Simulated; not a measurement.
# Rb2Si4Yb4, a composed functional: a self-consistent calculation at fixed positions

Program: an electronic-structure code (development build), plane waves with its own PAW datasets. The cell is a known structure type with other elements put in, then strained and with its atoms displaced. It was generated, and needn't be a real material.

## Input

Lengths are in Å, energies in eV and positions fractional. Keys for the starting density, mixing and convergence are left out.

```yaml
crystal:
  lattice:
    - [-0.004674, 4.525031, -0.003253]
    - [5.730884, -2.268416, -0.002635]
    - [-0.525297, 2.26991, -9.531709]
  atoms:
    - { symbol: Rb, position: [0.274134, 0.903475, 0.360374] }
    - { symbol: Rb, position: [0.725996, 0.090665, 0.631646] }
    - { symbol: Si, position: [0.380907, 0.285807, 0.572273] }
    - { symbol: Si, position: [0.633428, 0.738258, 0.444566] }
    - { symbol: Si, position: [0.504368, 0.858875, 0.866756] }
    - { symbol: Si, position: [0.508115, 0.146373, 0.139593] }
    - { symbol: Yb, position: [0.999694, 0.672293, 0.682306] }
    - { symbol: Yb, position: [0.998356, 0.325702, 0.332841] }
    - { symbol: Yb, position: [0.157766, 0.278355, 0.888698] }
    - { symbol: Yb, position: [0.811881, 0.716845, 0.099067] }
kpoints:
  mp_grid: { grid: [5, 3, 2], shift: [0.5, 0.0, 0.5] }
magnetization:
  spin_polarized: false
scf:
  occupations: { method: fermi_dirac }
  lower_state_search: standard
hamiltonian:
  pseudopotentials: { kind: paw }
  xc: { exchange: r2scan, correlation: pbesol }
basis:
  ecutwfc: 500
```

## Result

- Free energy: -64396.6904 eV per cell, -6439.6690 eV per atom (its zero depends on the PAW datasets)
- Energy extrapolated to zero smearing: -64396.4727 eV per cell
- Valence electrons: 130
- k-points at the start of the run: 15
- Spin: not polarised

Electrons near each atom are the smooth valence density's integral over a sphere (radii in Å: Rb 1.40, Si 1.40, Yb 1.40). The spheres may overlap, only waves up to 11 Å⁻¹ are summed, and the values aren't ionic charges.

| Atom | Electrons |
|---|---|
| Rb 1 | 7.88 |
| Rb 2 | 7.93 |
| Si 3 | 3.36 |
| Si 4 | 3.36 |
| Si 5 | 3.18 |
| Si 6 | 3.17 |
| Yb 7 | 22.01 |
| Yb 8 | 22.01 |
| Yb 9 | 21.94 |
| Yb 10 | 21.92 |

Long-wave Fourier components of the smooth valence density, as its integral over the cell times exp(-iG·r), in electrons:

| h k l | d, Å | Re | Im |
|---|---|---|---|
| 0 0 1 | 9.530 | 2.56 | 2.38 |
| 0 1 0 | 5.720 | -13.2 | -0.04 |
| 0 1 -1 | 5.026 | 1.52 | 3.07 |
| 0 1 1 | 4.792 | -5.15 | 1.52 |
| 0 0 2 | 4.765 | -12.4 | 2.57 |
| 1 -1 1 | 4.130 | 39.1 | -0.55 |
| 1 0 0 | 4.122 | 46.9 | 2.27 |
| 1 -1 0 | 4.093 | 5.11 | 2.69 |
| 1 0 1 | 4.090 | 11.3 | 4.96 |
| 0 1 -2 | 3.763 | -43.6 | 0.60 |
| 0 1 2 | 3.568 | 55.2 | 0.10 |
| 1 -1 2 | 3.545 | -24.4 | -0.44 |
| 1 0 -1 | 3.537 | -15.5 | -1.39 |
| 1 0 2 | 3.477 | 20.4 | 8.70 |

This state isn't known to be the ground state.
